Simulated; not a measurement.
# Cu2Al4O8, RPBE: a self-consistent calculation at fixed positions

Program: an electronic-structure code (development build), plane waves with its own PAW datasets. The cell is strained, with displaced atoms. It was generated, and needn't be a real material.

## Input

Lengths are in Å, energies in eV and positions fractional. Keys for the starting density, mixing and convergence are left out.

```yaml
crystal:
  lattice:
    - [0.001728, 3.999967, 4.002579]
    - [3.973656, 0.059941, 3.944366]
    - [4.049812, 4.01791, -0.016215]
  atoms:
    - { symbol: Cu, position: [0.001946, 0.003749, 0.999153] }
    - { symbol: Cu, position: [0.263008, 0.243156, 0.253195] }
    - { symbol: Al, position: [0.614573, 0.626113, 0.626592] }
    - { symbol: Al, position: [0.128138, 0.616687, 0.629327] }
    - { symbol: Al, position: [0.620062, 0.617124, 0.144839] }
    - { symbol: Al, position: [0.614277, 0.141216, 0.621646] }
    - { symbol: O, position: [0.374492, 0.357173, 0.389803] }
    - { symbol: O, position: [0.360424, 0.881696, 0.877206] }
    - { symbol: O, position: [0.363007, 0.384342, 0.878998] }
    - { symbol: O, position: [0.885131, 0.361191, 0.870336] }
    - { symbol: O, position: [0.870045, 0.373719, 0.375278] }
    - { symbol: O, position: [0.873166, 0.891464, 0.870091] }
    - { symbol: O, position: [0.379405, 0.858553, 0.377964] }
    - { symbol: O, position: [0.858693, 0.892424, 0.374569] }
kpoints:
  mp_grid: { grid: [4, 4, 4], shift: [0.0, 0.0, 0.5] }
magnetization:
  spin_polarized: false
scf:
  occupations: { method: methfessel_paxton, width: 0.0575 }
  lower_state_search: "off"
hamiltonian:
  pseudopotentials: { kind: paw }
  xc: rpbe
basis:
  ecutwfc: 420
```

## Result

- Free energy: -19978.9496 eV per cell, -1427.0678 eV per atom (its zero depends on the PAW datasets)
- Energy extrapolated to zero smearing: -19978.9494 eV per cell
- Valence electrons: 98
- k-points at the start of the run: 32
- Spin: not polarised

Electrons near each atom are the smooth valence density's integral over a sphere (radii in Å: Cu 1.40, Al 1.40, O 0.95). The spheres may overlap, only waves up to 11 Å⁻¹ are summed, and the values aren't ionic charges.

| Atom | Electrons |
|---|---|
| Cu 1 | 21.59 |
| Cu 2 | 20.81 |
| Al 3 | 3.15 |
| Al 4 | 3.15 |
| Al 5 | 3.10 |
| Al 6 | 3.36 |
| O 7 | 5.94 |
| O 8 | 5.89 |
| O 9 | 5.89 |
| O 10 | 5.93 |
| O 11 | 5.86 |
| O 12 | 5.84 |
| O 13 | 5.92 |
| O 14 | 5.83 |

Long-wave Fourier components of the smooth valence density, as the integral over the cell of the density times exp(-iG·r), in electrons:

| h k l | d, Å | Re | Im |
|---|---|---|---|
| 0 0 1 | 4.649 | 13.7 | -14.2 |
| 1 1 1 | 4.625 | 15.8 | 14.6 |
| 1 0 0 | 4.622 | 13.4 | -15.2 |
| 0 1 0 | 4.533 | 16.3 | -16.4 |
| 0 1 1 | 4.010 | 0.73 | -0.57 |
| 1 1 0 | 3.981 | 0.92 | 0.06 |
| 1 0 1 | 3.978 | 2.38 | 1.49 |
| 1 1 2 | 2.852 | 28.2 | -0.04 |
| 1 0 -1 | 2.852 | 28.2 | -2.76 |
| 2 1 1 | 2.829 | 28.0 | -2.56 |
| 1 2 1 | 2.799 | 28.1 | -2.72 |
| 0 1 -1 | 2.799 | 27.9 | 0.58 |
| 1 -1 0 | 2.797 | 27.8 | 0.46 |
| 0 1 2 | 2.438 | 13.4 | 13.3 |

This state isn't known to be the ground state.
